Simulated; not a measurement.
# TmRu2Ge2, r2SCAN: a self-consistent calculation at fixed positions

Program: an electronic-structure code (development build), plane waves with its own PAW datasets. The cell matches entry 1538033 of the Crystallography Open Database, at 1.032 times its volume per atom.

## Input

Lengths are in Å, energies in eV and positions fractional. Keys for the starting density, mixing and convergence are left out.

```yaml
crystal:
  lattice:
    - [0.0, 4.245924, 0.0]
    - [4.245924, 0.0, 0.0]
    - [2.122962, 2.122962, -4.949705]
  atoms:
    - { symbol: Tm, position: [0.0, 0.0, 0.0] }
    - { symbol: Ru, position: [0.75, 0.25, 0.5] }
    - { symbol: Ru, position: [0.25, 0.75, 0.5] }
    - { symbol: Ge, position: [0.375, 0.375, 0.25] }
    - { symbol: Ge, position: [0.625, 0.625, 0.75] }
kpoints:
  mp_grid: { grid: [5, 5, 4], shift: [0.0, 0.0, 0.0] }
magnetization:
  spin_polarized: false
scf:
  occupations: { method: fermi_dirac, width: 0.0152 }
  lower_state_search: standard
hamiltonian:
  pseudopotentials: { kind: paw }
  xc: r2scan
basis:
  ecutwfc: 500
```

## Result

- Free energy: -33312.0779 eV per cell, -6662.4156 eV per atom (its zero depends on the PAW datasets)
- Energy extrapolated to zero smearing: -33312.0695 eV per cell
- Valence electrons: 83
- k-points at the start of the run: 33
- Spin: not polarised

Electrons near each atom are the smooth valence density's integral over a sphere (radii in Å: Tm 1.40, Ru 1.40, Ge 1.40). The spheres may overlap, only waves up to 11 Å⁻¹ are summed, and the values aren't ionic charges.

| Atom | Electrons |
|---|---|
| Tm 1 | 20.78 |
| Ru 2 | 15.37 |
| Ru 3 | 15.37 |
| Ge 4 | 13.50 |
| Ge 5 | 13.50 |

Long-wave Fourier components of the smooth valence density, as its integral over the cell times exp(-iG·r), in electrons:

| h k l | d, Å | Re | Im |
|---|---|---|---|
| 0 0 1 | 4.950 | -6.99 | 0.00 |
| 0 1 0 | 3.902 | 2.34 | 0.00 |
| 0 1 1 | 3.902 | 2.34 | 0.00 |
| 1 0 0 | 3.902 | 2.34 | 0.00 |
| 1 0 1 | 3.902 | 2.34 | 0.00 |
| 1 1 1 | 3.002 | 15.8 | 0.00 |
| 1 -1 0 | 3.002 | 15.8 | 0.00 |
| 0 1 2 | 2.606 | 27.0 | 0.00 |
| 0 1 -1 | 2.606 | 27.0 | 0.00 |
| 1 0 2 | 2.606 | 27.0 | 0.00 |
| 1 0 -1 | 2.606 | 27.0 | 0.00 |
| 1 1 0 | 2.567 | 30.7 | 0.00 |
| 1 1 2 | 2.567 | 30.7 | 0.00 |
| 1 -1 1 | 2.567 | 30.7 | 0.00 |

This state isn't known to be the ground state.
